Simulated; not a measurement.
# NiCl2, a composed functional: a self-consistent calculation at fixed positions

Program: an electronic-structure code (development build), plane waves with its own PAW datasets. The cell is a known structure type with other elements put in, at an estimated volume. It was generated, and needn't be a real material.

## Input

Lengths are in Å, energies in eV and positions fractional. Keys for the starting density, mixing and convergence are left out.

```yaml
crystal:
  lattice:
    - [3.52503709, 0.0, 0.0]
    - [-1.76251904, 3.05277729, 0.0]
    - [-1.76251904, 1.01759276, 5.75719615]
  atoms:
    - { symbol: Ni, position: [0.0, 0.0, 0.0], spin: 2.0 }
    - { symbol: Cl, position: [0.25, 0.75, 0.75] }
    - { symbol: Cl, position: [0.75, 0.25, 0.25] }
kpoints:
  mp_grid: { grid: [6, 6, 3], shift: [0, 0, 0] }
magnetization:
  spin_polarized: true
scf:
  occupations: { method: fermi_dirac }
hamiltonian:
  pseudopotentials: { kind: paw }
  xc:
    exchange: pbe
    correlation: pbe
    exx: { coeff: 0.459, omega: 0.213 }
basis:
  ecutwfc: 420
```

## Result

- Free energy: -8002.6522 eV per cell, -2667.5507 eV per atom (its zero depends on the PAW datasets)
- Energy extrapolated to zero smearing: -8002.6522 eV per cell
- Valence electrons: 32
- k-points at the start of the run: 34
- Spin: collinear
- Total spin moment of the cell: about 2.0 μB

Electrons near each atom are the smooth valence density's integral over a sphere (radii in Å: Ni 1.38, Cl 1.28). The spheres may overlap, only waves up to 11 Å⁻¹ are summed, and the values aren't ionic charges. The spin moments are the program's own, from other spheres that don't overlap.

| Atom | Electrons | Spin moment, μB |
|---|---|---|
| Ni 1 | 16.96 | 1.81 |
| Cl 2 | 6.27 | 0.09 |
| Cl 3 | 6.27 | 0.09 |

Long-wave Fourier components of the smooth valence density, as its integral over the cell times exp(-iG·r), in electrons:

| h k l | d, Å | Re | Im |
|---|---|---|---|
| 0 0 1 | 5.757 | 16.2 | 0.00 |
| 1 0 0 | 3.006 | 13.4 | 0.00 |
| 1 -1 -1 | 3.006 | 13.4 | 0.00 |
| 0 1 0 | 3.006 | 13.4 | 0.00 |
| 0 0 2 | 2.879 | 6.56 | 0.00 |
| 1 0 -1 | 2.878 | 6.52 | 0.00 |
| 1 -1 0 | 2.878 | 6.52 | 0.00 |
| 0 1 1 | 2.878 | 6.52 | 0.00 |
| 1 0 1 | 2.493 | 17.2 | 0.00 |
| 1 -1 -2 | 2.493 | 17.2 | 0.00 |
| 0 1 -1 | 2.493 | 17.2 | 0.00 |
| 1 0 -2 | 2.288 | 11.5 | 0.00 |
| 0 1 2 | 2.288 | 11.5 | 0.00 |
| 1 -1 1 | 2.288 | 11.5 | 0.00 |

This state isn't known to be the ground state.
